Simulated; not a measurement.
# F3Ta, r2SCAN: a self-consistent calculation at fixed positions

Program: an electronic-structure code (development build), plane waves with its own PAW datasets. The cell is a known structure type with other elements put in, at an estimated volume. It was generated, and needn't be a real material.

## Input

Lengths are in Å, energies in eV and positions fractional. Keys for the starting density, mixing and convergence are left out.

```yaml
crystal:
  lattice:
    - [0.0, 3.36325, 0.0]
    - [3.36325, 0.0, 0.0]
    - [1.681625, 1.681625, -3.966683]
  atoms:
    - { symbol: F, position: [0.5, 0.5, 0.0] }
    - { symbol: Ta, position: [0.0, 0.0, 0.0] }
    - { symbol: F, position: [0.75, 0.25, 0.5] }
    - { symbol: F, position: [0.25, 0.75, 0.5] }
kpoints:
  mp_grid: { grid: [6, 6, 5], shift: [0.5, 0.5, 0.5] }
magnetization:
  spin_polarized: false
scf:
  occupations: { method: fermi_dirac, width: 0.0519 }
  lower_state_search: "off"
hamiltonian:
  pseudopotentials: { kind: paw }
  xc: r2scan
basis:
  ecutwfc: 500
```

## Result

- Free energy: -12371.8583 eV per cell, -3092.9646 eV per atom (its zero depends on the PAW datasets)
- Energy extrapolated to zero smearing: -12371.8431 eV per cell
- Valence electrons: 34
- k-points at the start of the run: 54
- Spin: not polarised

Electrons near each atom are the smooth valence density's integral over a sphere (radii in Å: F 0.96, Ta 1.40). The spheres may overlap, only waves up to 11 Å⁻¹ are summed, and the values aren't ionic charges.

| Atom | Electrons |
|---|---|
| F 1 | 6.74 |
| Ta 2 | 10.47 |
| F 3 | 6.69 |
| F 4 | 6.69 |

Long-wave Fourier components of the smooth valence density, as the integral over the cell of the density times exp(-iG·r), in electrons:

| h k l | d, Å | Re | Im |
|---|---|---|---|
| 0 0 1 | 3.967 | 2.07 | 0.00 |
| 0 1 0 | 3.096 | 1.03 | 0.00 |
| 0 1 1 | 3.096 | 1.03 | 0.00 |
| 1 0 0 | 3.096 | 1.03 | 0.00 |
| 1 0 1 | 3.096 | 1.03 | 0.00 |
| 1 1 1 | 2.378 | -0.11 | 0.00 |
| 1 -1 0 | 2.378 | -0.11 | 0.00 |
| 0 1 2 | 2.079 | -0.22 | 0.00 |
| 0 1 -1 | 2.079 | -0.21 | 0.00 |
| 1 0 2 | 2.079 | -0.22 | 0.00 |
| 1 0 -1 | 2.079 | -0.21 | 0.00 |
| 1 1 0 | 2.040 | 15.8 | 0.00 |
| 1 1 2 | 2.040 | 15.8 | 0.00 |
| 1 -1 1 | 2.040 | 15.8 | 0.00 |

This state isn't known to be the ground state.
